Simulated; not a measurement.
# Na4O8Ga4, a composed functional: a self-consistent calculation at fixed positions

Program: an electronic-structure code (development build), plane waves with its own PAW datasets. The cell is strained, with displaced atoms. It was generated, and needn't be a real material.

## Input

Lengths are in Å, energies in eV and positions fractional. Keys for the starting density, mixing and convergence are left out.

```yaml
crystal:
  lattice:
    - [5.369287, -0.022116, 0.009793]
    - [-0.028986, 7.083436, 0.044141]
    - [0.009437, 0.032453, 5.195749]
  atoms:
    - { symbol: Na, position: [0.569119, 0.880097, 0.001262] }
    - { symbol: Na, position: [0.436069, 0.131255, 0.526201] }
    - { symbol: Na, position: [0.926294, 0.37465, 0.516703] }
    - { symbol: Na, position: [0.060687, 0.619811, 0.00888] }
    - { symbol: O, position: [0.383709, 0.171378, 0.073113] }
    - { symbol: O, position: [0.616454, 0.840128, 0.590393] }
    - { symbol: O, position: [0.117935, 0.660688, 0.57369] }
    - { symbol: O, position: [0.886144, 0.332898, 0.0911] }
    - { symbol: O, position: [0.960732, 0.908075, 0.158498] }
    - { symbol: O, position: [0.049013, 0.081344, 0.657124] }
    - { symbol: O, position: [0.522286, 0.407531, 0.645806] }
    - { symbol: O, position: [0.462504, 0.585173, 0.162992] }
    - { symbol: Ga, position: [0.059898, 0.132183, 0.998848] }
    - { symbol: Ga, position: [0.933776, 0.875152, 0.50731] }
    - { symbol: Ga, position: [0.436794, 0.62706, 0.507298] }
    - { symbol: Ga, position: [0.559387, 0.377325, 0.99666] }
kpoints:
  mp_grid: { grid: [4, 3, 4], shift: [0.0, 0.0, 0.5] }
magnetization:
  spin_polarized: false
scf:
  occupations: { method: fermi_dirac }
  lower_state_search: "off"
hamiltonian:
  pseudopotentials: { kind: paw }
  xc:
    exchange: { pbe: { weight: 1.0, kappa: 0.698, mu: 0.142 } }
    correlation: pbesol
basis:
  ecutwfc: 420
```

## Result

- Free energy: -25425.4017 eV per cell, -1589.0876 eV per atom (its zero depends on the PAW datasets)
- Energy extrapolated to zero smearing: -25425.4017 eV per cell
- Valence electrons: 136
- k-points at the start of the run: 24
- Spin: not polarised

Electrons near each atom are the smooth valence density's integral over a sphere (radii in Å: Na 1.40, O 0.95, Ga 1.40). The spheres may overlap, only waves up to 11 Å⁻¹ are summed, and the values aren't ionic charges.

| Atom | Electrons |
|---|---|
| Na 1 | 8.56 |
| Na 2 | 8.60 |
| Na 3 | 8.54 |
| Na 4 | 8.53 |
| O 5 | 5.80 |
| O 6 | 5.79 |
| O 7 | 5.79 |
| O 8 | 5.78 |
| O 9 | 5.75 |
| O 10 | 5.80 |
| O 11 | 5.79 |
| O 12 | 5.77 |
| Ga 13 | 13.74 |
| Ga 14 | 13.82 |
| Ga 15 | 13.88 |
| Ga 16 | 13.73 |

Long-wave Fourier components of the smooth valence density, as the integral over the cell of the density times exp(-iG·r), in electrons:

| h k l | d, Å | Re | Im |
|---|---|---|---|
| 0 1 0 | 7.083 | -0.63 | -0.98 |
| 1 0 0 | 5.369 | -0.33 | -0.01 |
| 0 0 1 | 5.195 | -0.37 | 2.53 |
| 1 -1 0 | 4.296 | 17.9 | 0.53 |
| 1 1 0 | 4.262 | 16.2 | 1.49 |
| 0 1 1 | 4.214 | 1.64 | -16.8 |
| 0 1 -1 | 4.165 | -1.49 | -19.8 |
| 1 0 1 | 3.741 | 1.22 | -1.31 |
| 1 0 -1 | 3.727 | -0.22 | 1.68 |
| 0 2 0 | 3.541 | -1.04 | 0.74 |
| 1 -1 -1 | 3.318 | -0.67 | -5.41 |
| 1 1 1 | 3.312 | -1.41 | -7.54 |
| 1 -1 1 | 3.303 | 0.84 | -4.67 |
| 1 1 -1 | 3.278 | -1.72 | -4.75 |

This state isn't known to be the ground state.
